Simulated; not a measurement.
# HfNi2Sn, PBE: a self-consistent calculation at fixed positions

Program: an electronic-structure code (development build), plane waves with its own PAW datasets. The cell is strained, with displaced atoms. It was generated, and needn't be a real material.

## Input

Lengths are in Å, energies in eV and positions fractional. Keys for the starting density, mixing and convergence are left out.

```yaml
crystal:
  lattice:
    - [-0.009157, 3.147466, 3.154989]
    - [3.15173, 0.00061, 3.145222]
    - [3.149489, 3.135458, 0.002851]
  atoms:
    - { symbol: Hf, position: [0.449537, 0.455073, 0.551421] }
    - { symbol: Ni, position: [0.27453, 0.200897, 0.204147] }
    - { symbol: Ni, position: [0.786709, 0.744558, 0.704771] }
    - { symbol: Sn, position: [0.90132, 0.957714, 0.084025] }
kpoints:
  mp_grid: { grid: [5, 5, 5], shift: [0.5, 0.0, 0.0] }
magnetization:
  spin_polarized: false
scf:
  occupations: { method: fermi_dirac }
  lower_state_search: "off"
hamiltonian:
  pseudopotentials: { kind: paw }
  xc: pbe
basis:
  ecutwfc: 420
```

## Result

- Free energy: -33425.6412 eV per cell, -8356.4103 eV per atom (its zero depends on the PAW datasets)
- Energy extrapolated to zero smearing: -33425.6138 eV per cell
- Valence electrons: 76
- k-points at the start of the run: 63
- Spin: not polarised

Electrons near each atom are the smooth valence density's integral over a sphere (radii in Å: Hf 1.40, Ni 1.38, Sn 1.40). The spheres may overlap, only waves up to 11 Å⁻¹ are summed, and the values aren't ionic charges.

| Atom | Electrons |
|---|---|
| Hf 1 | 24.16 |
| Ni 2 | 18.01 |
| Ni 3 | 18.02 |
| Sn 4 | 12.66 |

Long-wave Fourier components of the smooth valence density, as the integral over the cell of the density times exp(-iG·r), in electrons:

| h k l | d, Å | Re | Im |
|---|---|---|---|
| 1 0 0 | 3.647 | -9.66 | -0.79 |
| 1 1 1 | 3.633 | -14.9 | -3.35 |
| 0 1 0 | 3.632 | -5.51 | -2.23 |
| 0 0 1 | 3.629 | -10.2 | 1.44 |
| 0 1 1 | 3.155 | 1.33 | -15.3 |
| 1 1 0 | 3.149 | -7.35 | 17.4 |
| 1 0 1 | 3.141 | -1.44 | -1.96 |
| 1 0 -1 | 2.231 | 33.5 | 2.99 |
| 1 -1 0 | 2.230 | 40.4 | -5.55 |
| 2 1 1 | 2.228 | 36.8 | 14.1 |
| 1 2 1 | 2.226 | 36.0 | 19.9 |
| 1 1 2 | 2.222 | 38.5 | 10.1 |
| 0 1 -1 | 2.219 | 37.6 | 9.30 |
| 1 -1 -1 | 1.905 | -5.99 | -1.48 |

This state isn't known to be the ground state. Spin polarisation was switched off, and a magnetic state may lie much lower.
